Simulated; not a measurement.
# BiTb, PBE: a self-consistent calculation at fixed positions

Program: an electronic-structure code (development build), plane waves with its own PAW datasets. The cell is a known structure type with other elements put in, then strained and with its atoms displaced. It was generated, and needn't be a real material.

## Input

Lengths are in Å, energies in eV and positions fractional. Keys for the starting density, mixing and convergence are left out.

```yaml
crystal:
  lattice:
    - [-0.007247, 3.237133, 3.205889]
    - [3.222605, 0.072685, 3.125956]
    - [3.12162, 3.056216, 0.17367]
  atoms:
    - { symbol: Bi, position: [0.940182, 0.020568, 0.025284] }
    - { symbol: Tb, position: [0.504275, 0.493951, 0.480783] }
kpoints:
  mp_grid: { grid: [5, 5, 5], shift: [0.5, 0.5, 0.5] }
magnetization:
  spin_polarized: false
scf:
  occupations: { method: fermi_dirac }
  lower_state_search: "off"
hamiltonian:
  pseudopotentials: { kind: paw }
  xc: pbe
basis:
  ecutwfc: 420
```

## Result

- Free energy: -22336.6816 eV per cell, -11168.3408 eV per atom (its zero depends on the PAW datasets)
- Energy extrapolated to zero smearing: -22336.2652 eV per cell
- Valence electrons: 34
- k-points at the start of the run: 63
- Spin: not polarised

Electrons near each atom are the smooth valence density's integral over a sphere (radii in Å: Bi 1.40, Tb 1.40). The spheres may overlap, only waves up to 11 Å⁻¹ are summed, and the values aren't ionic charges.

| Atom | Electrons |
|---|---|
| Bi 1 | 13.09 |
| Tb 2 | 16.89 |

Long-wave Fourier components of the smooth valence density, as its integral over the cell times exp(-iG·r), in electrons:

| h k l | d, Å | Re | Im |
|---|---|---|---|
| 1 0 0 | 3.706 | -4.35 | 3.94 |
| 1 1 1 | 3.696 | -3.60 | -0.91 |
| 0 1 0 | 3.576 | -3.75 | -1.72 |
| 0 0 1 | 3.426 | -3.71 | -2.98 |
| 0 1 1 | 3.173 | 20.0 | -0.48 |
| 1 0 1 | 3.101 | 19.9 | 2.88 |
| 1 1 0 | 3.070 | 19.7 | 2.11 |
| 2 1 1 | 2.278 | 13.8 | 3.36 |
| 1 -1 0 | 2.259 | 13.7 | 2.00 |
| 1 2 1 | 2.243 | 14.1 | 1.29 |
| 1 1 2 | 2.179 | 13.4 | 1.81 |
| 1 0 -1 | 2.172 | 12.8 | 1.28 |
| 0 1 -1 | 2.097 | 12.9 | -0.54 |
| 2 0 1 | 1.930 | -4.10 | 1.77 |

This state isn't known to be the ground state.
